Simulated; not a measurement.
# Ni2Si4, HSE06: a self-consistent calculation at fixed positions

Program: an electronic-structure code (development build), plane waves with its own PAW datasets. The cell is a known structure type with other elements put in, at an estimated volume. It was generated, and needn't be a real material.

## Input

Lengths are in Å, energies in eV and positions fractional. Keys for the starting density, mixing and convergence are left out.

```yaml
crystal:
  lattice:
    - [5.422531, 0.0, 0.0]
    - [0.0, 3.324831, 0.0]
    - [0.0, 0.0, 4.741821]
  atoms:
    - { symbol: Ni, position: [0.25, 0.25, 0.1535], spin: 2.0 }
    - { symbol: Ni, position: [0.75, 0.75, 0.8465], spin: 2.0 }
    - { symbol: Si, position: [0.058, 0.25, 0.632], spin: 0.0 }
    - { symbol: Si, position: [0.442, 0.25, 0.632], spin: 0.0 }
    - { symbol: Si, position: [0.558, 0.75, 0.368], spin: 0.0 }
    - { symbol: Si, position: [0.942, 0.75, 0.368], spin: 0.0 }
kpoints:
  mp_grid: { grid: [4, 5, 4], shift: [0, 0, 0] }
magnetization:
  spin_polarized: true
scf:
  occupations: { method: fermi_dirac }
hamiltonian:
  pseudopotentials: { kind: paw }
  xc: hse06
basis:
  ecutwfc: 420
```

## Result

- Free energy: -14217.5863 eV per cell, -2369.5977 eV per atom (its zero depends on the PAW datasets)
- Energy extrapolated to zero smearing: -14217.5675 eV per cell
- Valence electrons: 52
- k-points at the start of the run: 27
- Spin: collinear, with every site's spin moment under 0.01 μB

Electrons near each atom are the smooth valence density's integral over a sphere (radii in Å: Ni 1.38, Si 1.40). The spheres may overlap, only waves up to 11 Å⁻¹ are summed, and the values aren't ionic charges.

| Atom | Electrons |
|---|---|
| Ni 1 | 17.63 |
| Ni 2 | 17.63 |
| Si 3 | 4.13 |
| Si 4 | 4.13 |
| Si 5 | 4.13 |
| Si 6 | 4.13 |

Long-wave Fourier components of the smooth valence density, as its integral over the cell times exp(-iG·r), in electrons:

| h k l | d, Å | Re | Im |
|---|---|---|---|
| 0 0 1 | 4.742 | 11.6 | 0.00 |
| 1 0 1 | 3.570 | -22.5 | 0.00 |
| 1 0 -1 | 3.570 | 22.5 | 0.00 |
| 1 1 0 | 2.834 | -27.9 | 0.00 |
| 1 -1 0 | 2.834 | 27.9 | 0.00 |
| 0 1 1 | 2.722 | -19.1 | 0.00 |
| 0 1 -1 | 2.722 | 19.1 | 0.00 |
| 2 0 0 | 2.711 | -23.7 | 0.00 |
| 1 1 1 | 2.433 | -13.2 | 0.00 |
| 1 1 -1 | 2.433 | -13.2 | 0.00 |
| 1 -1 1 | 2.433 | 13.2 | 0.00 |
| 1 -1 -1 | 2.433 | 13.2 | 0.00 |
| 0 0 2 | 2.371 | -8.21 | 0.00 |
| 2 0 1 | 2.354 | -14.5 | 0.00 |

This state isn't known to be the ground state.
